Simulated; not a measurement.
# BiS2, PBE: a self-consistent calculation at fixed positions

Program: an electronic-structure code (development build), plane waves with its own PAW datasets. The system is an isolated atom, molecule or cluster in a periodic box.

## Input

Lengths are in Å, energies in eV and positions fractional. Keys for the starting density, mixing and convergence are left out.

```yaml
crystal:
  lattice:
    - [15.215758, 0.0, 0.0]
    - [0.0, 15.215758, 0.0]
    - [0.0, 0.0, 15.215758]
  atoms:
    - { symbol: Bi, position: [0.5, 0.5, 0.5] }
    - { symbol: S, position: [0.625047333, 0.5, 0.586749151] }
    - { symbol: S, position: [0.374952667, 0.5, 0.586749151] }
kpoints:
  mp_grid: { grid: [1, 1, 1], shift: [0.0, 0.0, 0.0] }
magnetization:
  spin_polarized: true
scf:
  occupations: { method: gaussian, width: 0.0233 }
hamiltonian:
  pseudopotentials: { kind: paw }
  xc: pbe
basis:
  ecutwfc: 420
```

## Result

- Free energy: -14198.4403 eV per cell, -4732.8134 eV per atom (its zero depends on the PAW datasets)
- Energy extrapolated to zero smearing: -14198.4403 eV per cell
- Valence electrons: 27
- k-points at the start of the run: 1
- Spin: collinear
- Total spin moment of the cell: about 1.0 μB

Electrons near each atom are the smooth valence density's integral over a sphere (radii in Å: Bi 1.40, S 1.32). The spheres may overlap, only waves up to 11 Å⁻¹ are summed, and the values aren't ionic charges. The spin moments are the program's own, from other spheres that don't overlap.

| Atom | Electrons | Spin moment, μB |
|---|---|---|
| Bi 1 | 12.94 | 0.03 |
| S 2 | 5.17 | 0.27 |
| S 3 | 5.17 | 0.27 |

Long-wave Fourier components of the smooth valence density, as its integral over the cell times exp(-iG·r), in electrons:

| h k l | d, Å | Re | Im |
|---|---|---|---|
| 0 0 1 | 15.216 | -24.5 | 6.22 |
| 0 1 0 | 15.216 | -26.2 | 0.00 |
| 1 0 0 | 15.216 | -22.6 | 0.00 |
| 0 1 1 | 10.759 | 23.7 | -5.99 |
| 0 1 -1 | 10.759 | 23.7 | 5.99 |
| 1 0 1 | 10.759 | 20.8 | -4.27 |
| 1 0 -1 | 10.759 | 20.8 | 4.27 |
| 1 1 0 | 10.759 | 21.9 | 0.00 |
| 1 -1 0 | 10.759 | 21.9 | 0.00 |
| 1 1 1 | 8.785 | -20.2 | 4.12 |
| 1 1 -1 | 8.785 | -20.2 | -4.12 |
| 1 -1 1 | 8.785 | -20.2 | 4.12 |
| 1 -1 -1 | 8.785 | -20.2 | -4.12 |
| 0 0 2 | 7.608 | 18.1 | -9.61 |

This state isn't known to be the ground state.
